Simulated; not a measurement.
# Be4Te4F6MgPd, a composed functional: a self-consistent calculation at fixed positions

Program: an electronic-structure code (development build), plane waves with its own PAW datasets. The cell is a stack of two films. It was generated, and needn't be a real material.

## Input

Lengths are in Å, energies in eV and positions fractional. Keys for the starting density, mixing and convergence are left out.

```yaml
crystal:
  lattice:
    - [4.340412, -0.015797, 0.011034]
    - [-2.156523, -3.742639, -0.017728]
    - [0.039738, 0.050775, 15.679994]
  atoms:
    - { symbol: Be, position: [0.028272, 0.057737, 0.06415] }
    - { symbol: Be, position: [0.398118, 0.817497, 0.214031] }
    - { symbol: Be, position: [0.684765, 0.406415, 0.369795] }
    - { symbol: Be, position: [0.06999, 0.112135, 0.509797] }
    - { symbol: Te, position: [0.409901, 0.776709, 0.083234] }
    - { symbol: Te, position: [0.745781, 0.455442, 0.237615] }
    - { symbol: Te, position: [0.070717, 0.123205, 0.394591] }
    - { symbol: Te, position: [0.417958, 0.807221, 0.548233] }
    - { symbol: F, position: [0.81545, 0.731164, 0.688107] }
    - { symbol: F, position: [0.50786, 0.162156, 0.666991] }
    - { symbol: F, position: [0.222409, 0.534809, 0.672543] }
    - { symbol: F, position: [0.232365, 0.162413, 0.833574] }
    - { symbol: F, position: [0.564154, 0.860402, 0.833532] }
    - { symbol: F, position: [0.884117, 0.469805, 0.827065] }
    - { symbol: Mg, position: [0.888194, 0.168227, 0.923614] }
    - { symbol: Pd, position: [0.519522, 0.495191, 0.744087] }
kpoints:
  mp_grid: { grid: [5, 5, 2], shift: [0.5, 0.0, 0.0] }
magnetization:
  spin_polarized: false
scf:
  occupations: { method: cold, width: 0.1989 }
  lower_state_search: "off"
hamiltonian:
  pseudopotentials: { kind: paw }
  xc: { exchange: r2scan, correlation: pbesol }
basis:
  ecutwfc: 500
```

## Result

- Free energy: -42168.9155 eV per cell, -2635.5572 eV per atom (its zero depends on the PAW datasets)
- Energy extrapolated to zero smearing: -42168.9113 eV per cell
- Valence electrons: 142
- k-points at the start of the run: 26
- Spin: not polarised

Electrons near each atom are the smooth valence density's integral over a sphere (radii in Å: Be 1.31, Te 1.40, F 0.96, Mg 1.40, Pd 1.40). The spheres may overlap, only waves up to 11 Å⁻¹ are summed, and the values aren't ionic charges.

| Atom | Electrons |
|---|---|
| Be 1 | 1.74 |
| Be 2 | 2.17 |
| Be 3 | 2.15 |
| Be 4 | 2.78 |
| Te 5 | 14.38 |
| Te 6 | 14.44 |
| Te 7 | 14.63 |
| Te 8 | 14.08 |
| F 9 | 7.39 |
| F 10 | 6.80 |
| F 11 | 6.83 |
| F 12 | 6.80 |
| F 13 | 6.76 |
| F 14 | 6.74 |
| Mg 15 | 9.21 |
| Pd 16 | 19.95 |

Long-wave Fourier components of the smooth valence density, as its integral over the cell times exp(-iG·r), in electrons:

| h k l | d, Å | Re | Im |
|---|---|---|---|
| 0 0 1 | 15.680 | -4.60 | 26.8 |
| 0 0 2 | 7.840 | -24.5 | -1.79 |
| 0 0 3 | 5.226 | -4.54 | -13.4 |
| 0 0 4 | 3.920 | -3.22 | -2.28 |
| 1 0 0 | 3.769 | -18.5 | 1.49 |
| 0 1 0 | 3.750 | -7.34 | 3.06 |
| 1 -1 0 | 3.745 | 2.30 | 11.3 |
| 1 0 1 | 3.665 | 2.48 | -6.73 |
| 1 0 -1 | 3.663 | -2.32 | 24.7 |
| 0 1 -1 | 3.653 | -0.05 | 6.83 |
| 1 -1 1 | 3.649 | -14.3 | 13.9 |
| 0 1 1 | 3.642 | -4.71 | -8.11 |
| 1 -1 -1 | 3.636 | -2.51 | -3.28 |
| 1 0 2 | 3.398 | 1.26 | 10.5 |

This state isn't known to be the ground state.
